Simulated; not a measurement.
# Ag2I2PbO3Mn, a composed functional: a self-consistent calculation at fixed positions

Program: an electronic-structure code (development build), plane waves with its own PAW datasets. The cell is a stack of two films. It was generated, and needn't be a real material.

## Input

Lengths are in Å, energies in eV and positions fractional. Keys for the starting density, mixing and convergence are left out.

```yaml
crystal:
  lattice:
    - [4.417073, -0.013965, -0.096343]
    - [0.014017, -4.309069, 0.046462]
    - [-0.256495, -0.12323, 12.018832]
  atoms:
    - { symbol: Ag, position: [0.21994, 0.883667, 0.239049] }
    - { symbol: Ag, position: [0.733238, 0.394489, 0.55367] }
    - { symbol: I, position: [0.724173, 0.892921, 0.077053] }
    - { symbol: I, position: [0.231291, 0.379562, 0.398598] }
    - { symbol: Pb, position: [0.293171, 0.365864, 0.925667] }
    - { symbol: O, position: [0.793188, 0.403369, 0.758476] }
    - { symbol: O, position: [0.794012, 0.887957, 0.909124] }
    - { symbol: O, position: [0.293932, 0.883265, 0.759305] }
    - { symbol: Mn, position: [0.78597, 0.892207, 0.75718] }
kpoints:
  mp_grid: { grid: [4, 4, 2], shift: [0.5, 0.0, 0.5] }
magnetization:
  spin_polarized: false
scf:
  occupations: { method: methfessel_paxton, width: 0.1904 }
  lower_state_search: "off"
hamiltonian:
  pseudopotentials: { kind: paw }
  xc:
    exchange: { pbe: { weight: 1.0, kappa: 1.109, mu: 0.1046 } }
    correlation: { pbe: { weight: 1.0, beta: 0.0862 } }
basis:
  ecutwfc: 420
```

## Result

- Free energy: -46991.5213 eV per cell, -5221.2801 eV per atom (its zero depends on the PAW datasets)
- Energy extrapolated to zero smearing: -46991.5066 eV per cell
- Valence electrons: 119
- k-points at the start of the run: 16
- Spin: not polarised

Electrons near each atom are the smooth valence density's integral over a sphere (radii in Å: Ag 1.40, I 1.40, Pb 1.40, O 0.95, Mn 1.40). The spheres may overlap, only waves up to 11 Å⁻¹ are summed, and the values aren't ionic charges.

| Atom | Electrons |
|---|---|
| Ag 1 | 17.92 |
| Ag 2 | 17.84 |
| I 3 | 15.14 |
| I 4 | 15.06 |
| Pb 5 | 11.66 |
| O 6 | 5.42 |
| O 7 | 5.61 |
| O 8 | 5.37 |
| Mn 9 | 14.45 |

Long-wave Fourier components of the smooth valence density, as its integral over the cell times exp(-iG·r), in electrons:

| h k l | d, Å | Re | Im |
|---|---|---|---|
| 0 0 1 | 12.008 | 3.31 | 5.91 |
| 0 0 2 | 6.004 | -6.47 | 5.88 |
| 1 0 0 | 4.414 | 2.13 | 7.33 |
| 0 1 0 | 4.308 | 6.47 | 4.11 |
| 1 0 -1 | 4.202 | 29.3 | 3.41 |
| 1 0 1 | 4.086 | -33.6 | 1.31 |
| 0 1 1 | 4.083 | 31.0 | 13.9 |
| 0 1 -1 | 4.028 | 20.8 | 26.0 |
| 0 0 3 | 4.003 | -7.89 | -4.38 |
| 1 0 -2 | 3.632 | -36.7 | 10.9 |
| 0 1 2 | 3.536 | -15.7 | -34.5 |
| 1 0 2 | 3.485 | 20.4 | 16.6 |
| 0 1 -2 | 3.466 | -36.8 | -13.9 |
| 1 1 0 | 3.094 | -3.33 | 7.95 |

This state isn't known to be the ground state.
